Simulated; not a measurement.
# SrFe2As2, a composed functional: a self-consistent calculation at fixed positions

Program: an electronic-structure code (development build), plane waves with its own PAW datasets. The cell matches entry 9016374 of the Crystallography Open Database, at 1.047 times its volume per atom.

## Input

Lengths are in Å, energies in eV and positions fractional. Keys for the starting density, mixing and convergence are left out.

```yaml
crystal:
  lattice:
    - [0.0, 3.984967, 0.0]
    - [3.984967, 0.0, 0.0]
    - [1.992483, 1.992483, -6.277772]
  atoms:
    - { symbol: Sr, position: [0.0, 0.0, 0.0] }
    - { symbol: Fe, position: [0.25, 0.75, 0.5] }
    - { symbol: Fe, position: [0.75, 0.25, 0.5] }
    - { symbol: As, position: [0.36, 0.36, 0.28] }
    - { symbol: As, position: [0.64, 0.64, 0.72] }
kpoints:
  mp_grid: { grid: [5, 5, 3], shift: [0.5, 0.5, 0.5] }
magnetization:
  spin_polarized: false
scf:
  occupations: { method: fermi_dirac }
  lower_state_search: "off"
hamiltonian:
  pseudopotentials: { kind: paw }
  xc: { exchange: r2scan, correlation: pbe }
basis:
  ecutwfc: 500
```

## Result

- Free energy: -22254.8870 eV per cell, -4450.9774 eV per atom (its zero depends on the PAW datasets)
- Energy extrapolated to zero smearing: -22254.8079 eV per cell
- Valence electrons: 72
- k-points at the start of the run: 24
- Spin: not polarised

Electrons near each atom are the smooth valence density's integral over a sphere (radii in Å: Sr 1.40, Fe 1.40, As 1.40). The spheres may overlap, only waves up to 11 Å⁻¹ are summed, and the values aren't ionic charges.

| Atom | Electrons |
|---|---|
| Sr 1 | 8.00 |
| Fe 2 | 15.75 |
| Fe 3 | 15.75 |
| As 4 | 14.34 |
| As 5 | 14.34 |

Long-wave Fourier components of the smooth valence density, as its integral over the cell times exp(-iG·r), in electrons:

| h k l | d, Å | Re | Im |
|---|---|---|---|
| 0 0 1 | 6.278 | -26.6 | 0.00 |
| 0 1 0 | 3.798 | -8.89 | 0.00 |
| 0 1 1 | 3.798 | -8.89 | 0.00 |
| 1 0 0 | 3.798 | -8.89 | 0.00 |
| 1 0 1 | 3.798 | -8.89 | 0.00 |
| 0 0 2 | 3.139 | 8.89 | 0.00 |
| 0 1 2 | 2.886 | 21.5 | 0.00 |
| 0 1 -1 | 2.886 | 21.5 | 0.00 |
| 1 0 2 | 2.886 | 21.5 | 0.00 |
| 1 0 -1 | 2.886 | 21.5 | 0.00 |
| 1 1 1 | 2.818 | 1.56 | 0.00 |
| 1 -1 0 | 2.818 | 1.56 | 0.00 |
| 1 1 0 | 2.571 | 21.2 | 0.00 |
| 1 1 2 | 2.571 | 21.2 | 0.00 |

This state isn't known to be the ground state.
